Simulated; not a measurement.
# Tb2O4, PBE +U: a self-consistent calculation at fixed positions

Program: an electronic-structure code (development build), plane waves with its own PAW datasets. The cell is a known structure type with other elements put in, at an estimated volume. It was generated, and needn't be a real material.

## Input

Lengths are in Å, energies in eV and positions fractional. Keys for the starting density, mixing and convergence are left out.

```yaml
crystal:
  lattice:
    - [2.60321044, 2.60321044, 0.0]
    - [-2.60321044, 2.60321044, 0.0]
    - [0.0, 0.0, 5.20642088]
  atoms:
    - { symbol: Tb, position: [0.0, 0.0, 0.0], spin: 7.0 }
    - { symbol: Tb, position: [0.5, 0.5, 0.5], spin: 7.0 }
    - { symbol: O, position: [0.5, 0.0, 0.25] }
    - { symbol: O, position: [0.0, 0.5, 0.75] }
    - { symbol: O, position: [0.5, 0.0, 0.75] }
    - { symbol: O, position: [0.0, 0.5, 0.25] }
kpoints:
  mp_grid: { grid: [5, 5, 4], shift: [0.0, 0.0, 0.5] }
magnetization:
  spin_polarized: true
scf:
  occupations: { method: fermi_dirac, width: 0.0355 }
  lower_state_search: full
hamiltonian:
  pseudopotentials: { kind: paw }
  xc: pbe
  hubbard:
    projectors: all-electron-ortho-atomic
    sites: [{ species: Tb, l: f, u_eff: 4.62 }]
basis:
  ecutwfc: 420
```

## Result

- Free energy: -22162.5521 eV per cell, -3693.7587 eV per atom (its zero depends on the PAW datasets)
- Energy extrapolated to zero smearing: -22162.5519 eV per cell
- Valence electrons: 62
- k-points at the start of the run: 50 (the crystal's symmetry wasn't imposed)
- Spin: collinear
- Total spin moment of the cell: about 0.0 μB

Electrons near each atom are the smooth valence density's integral over a sphere (radii in Å: Tb 1.40, O 0.95). The spheres may overlap, only waves up to 11 Å⁻¹ are summed, and the values aren't ionic charges. The spin moments are the program's own, from other spheres that don't overlap.

| Atom | Electrons | Spin moment, μB |
|---|---|---|
| Tb 1 | 16.93 | -6.39 |
| Tb 2 | 16.93 | 6.39 |
| O 3 | 5.75 | 0.00 |
| O 4 | 5.75 | 0.00 |
| O 5 | 5.75 | 0.00 |
| O 6 | 5.75 | 0.00 |

Long-wave Fourier components of the smooth valence density, as its integral over the cell times exp(-iG·r), in electrons:

| h k l | d, Å | Re | Im |
|---|---|---|---|
| 0 1 1 | 3.006 | 22.8 | 0.00 |
| 0 1 -1 | 3.006 | 22.8 | 0.00 |
| 1 0 1 | 3.006 | 22.8 | 0.00 |
| 1 0 -1 | 3.006 | 22.8 | 0.00 |
| 1 1 0 | 2.603 | 3.72 | 0.00 |
| 0 0 2 | 2.603 | 3.71 | 0.00 |
| 1 -1 0 | 2.603 | 3.72 | 0.00 |
| 0 2 0 | 1.841 | 23.9 | 0.00 |
| 1 1 2 | 1.841 | 23.9 | 0.00 |
| 1 1 -2 | 1.841 | 23.9 | 0.00 |
| 1 -1 2 | 1.841 | 23.9 | 0.00 |
| 1 -1 -2 | 1.841 | 23.9 | 0.00 |
| 2 0 0 | 1.841 | 23.9 | 0.00 |
| 1 2 1 | 1.570 | 9.83 | 0.00 |

This state isn't known to be the ground state. An open f shell has many self-consistent states, and a run often ends in a higher one.
